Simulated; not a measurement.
# ScLi, PBE: a self-consistent calculation at fixed positions

Program: an electronic-structure code (development build), plane waves with its own PAW datasets. The cell is a known structure type with other elements put in, at an estimated volume. It was generated, and needn't be a real material.

## Input

Lengths are in Å, energies in eV and positions fractional. Keys for the starting density, mixing and convergence are left out.

```yaml
crystal:
  lattice:
    - [0.0, 2.550291, 2.550291]
    - [2.550291, 0.0, 2.550291]
    - [2.550291, 2.550291, 0.0]
  atoms:
    - { symbol: Sc, position: [0.0, 0.0, 0.0] }
    - { symbol: Li, position: [0.5, 0.5, 0.5] }
kpoints:
  mp_grid: { grid: [6, 6, 6], shift: [0.0, 0.0, 0.0] }
magnetization:
  spin_polarized: false
scf:
  occupations: { method: fermi_dirac }
  lower_state_search: "off"
hamiltonian:
  pseudopotentials: { kind: paw }
  xc: pbe
basis:
  ecutwfc: 420
```

## Result

- Free energy: -2339.0044 eV per cell, -1169.5022 eV per atom (its zero depends on the PAW datasets)
- Energy extrapolated to zero smearing: -2338.9595 eV per cell
- Valence electrons: 14
- k-points at the start of the run: 16
- Spin: not polarised

Electrons near each atom are the smooth valence density's integral over a sphere (radii in Å: Sc 1.40, Li 1.40). The spheres may overlap, only waves up to 11 Å⁻¹ are summed, and the values aren't ionic charges.

| Atom | Electrons |
|---|---|
| Sc 1 | 9.54 |
| Li 2 | 3.13 |

Long-wave Fourier components of the smooth valence density, as its integral over the cell times exp(-iG·r), in electrons:

| h k l | d, Å | Re | Im |
|---|---|---|---|
| 0 0 1 | 2.945 | 4.37 | 0.00 |
| 0 1 0 | 2.945 | 4.37 | 0.00 |
| 1 0 0 | 2.945 | 4.37 | 0.00 |
| 1 1 1 | 2.945 | 4.37 | 0.00 |
| 0 1 1 | 2.550 | 6.95 | 0.00 |
| 1 0 1 | 2.550 | 6.95 | 0.00 |
| 1 1 0 | 2.550 | 6.95 | 0.00 |
| 0 1 -1 | 1.803 | 4.97 | 0.00 |
| 1 0 -1 | 1.803 | 4.97 | 0.00 |
| 1 1 2 | 1.803 | 4.97 | 0.00 |
| 1 -1 0 | 1.803 | 4.97 | 0.00 |
| 1 2 1 | 1.803 | 4.97 | 0.00 |
| 2 1 1 | 1.803 | 4.97 | 0.00 |
| 0 1 2 | 1.538 | 1.31 | 0.00 |

This state isn't known to be the ground state.
